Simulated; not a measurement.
# Na2Al2H8, PBE: a self-consistent calculation at fixed positions

Program: an electronic-structure code (development build), plane waves with its own PAW datasets. The cell is strained, with displaced atoms. It was generated, and needn't be a real material.

## Input

Lengths are in Å, energies in eV and positions fractional. Keys for the starting density, mixing and convergence are left out.

```yaml
crystal:
  lattice:
    - [-0.085763, 4.860766, 0.095458]
    - [4.825219, -0.085763, -0.015092]
    - [2.386226, 2.28315, -5.433224]
  atoms:
    - { symbol: Na, position: [0.349157, 0.117807, 0.771306] }
    - { symbol: Na, position: [0.639144, 0.888063, 0.266964] }
    - { symbol: Al, position: [0.940779, 0.651208, 0.722625] }
    - { symbol: Al, position: [0.114742, 0.368576, 0.231602] }
    - { symbol: H, position: [0.617507, 0.302531, 0.913065] }
    - { symbol: H, position: [0.789028, 0.428126, 0.45713] }
    - { symbol: H, position: [0.926615, 0.746162, 0.912079] }
    - { symbol: H, position: [0.276605, 0.087164, 0.410982] }
    - { symbol: H, position: [0.404761, 0.735945, 0.068235] }
    - { symbol: H, position: [0.183478, 0.510227, 0.582801] }
    - { symbol: H, position: [0.0514, 0.297259, 0.09501] }
    - { symbol: H, position: [0.691698, 0.827956, 0.619927] }
kpoints:
  mp_grid: { grid: [4, 4, 4], shift: [0.0, 0.5, 0.0] }
magnetization:
  spin_polarized: false
scf:
  occupations: { method: fermi_dirac, width: 0.0886 }
  lower_state_search: "off"
hamiltonian:
  pseudopotentials: { kind: paw }
  xc: pbe
basis:
  ecutwfc: 420
```

## Result

- Free energy: -4172.4050 eV per cell, -347.7004 eV per atom (its zero depends on the PAW datasets)
- Energy extrapolated to zero smearing: -4172.4050 eV per cell
- Valence electrons: 32
- k-points at the start of the run: 32
- Spin: not polarised

Electrons near each atom are the smooth valence density's integral over a sphere (radii in Å: Na 1.40, Al 1.40, H 0.66). The spheres may overlap, only waves up to 11 Å⁻¹ are summed, and the values aren't ionic charges.

| Atom | Electrons |
|---|---|
| Na 1 | 8.31 |
| Na 2 | 8.28 |
| Al 3 | 2.55 |
| Al 4 | 2.56 |
| H 5 | 0.64 |
| H 6 | 0.64 |
| H 7 | 0.78 |
| H 8 | 0.67 |
| H 9 | 0.63 |
| H 10 | 0.72 |
| H 11 | 0.90 |
| H 12 | 0.69 |

Long-wave Fourier components of the smooth valence density, as the integral over the cell of the density times exp(-iG·r), in electrons:

| h k l | d, Å | Re | Im |
|---|---|---|---|
| 0 0 1 | 5.470 | 0.20 | 0.44 |
| 1 0 0 | 4.503 | -6.69 | -0.42 |
| 0 1 1 | 4.421 | 6.99 | -1.63 |
| 0 1 0 | 4.405 | 8.42 | -0.05 |
| 1 0 1 | 4.376 | 8.88 | -0.90 |
| 1 -1 0 | 3.484 | 0.19 | 0.08 |
| 1 1 1 | 3.363 | 1.22 | -0.11 |
| 1 -1 -1 | 2.981 | -14.3 | -2.28 |
| 1 0 -1 | 2.971 | -8.87 | -1.61 |
| 0 1 2 | 2.916 | -8.67 | 2.97 |
| 0 1 -1 | 2.902 | -6.92 | -0.56 |
| 1 -1 1 | 2.898 | 13.9 | -0.30 |
| 1 1 0 | 2.895 | -14.6 | -0.74 |
| 1 0 2 | 2.864 | 6.71 | -1.87 |

This state isn't known to be the ground state.
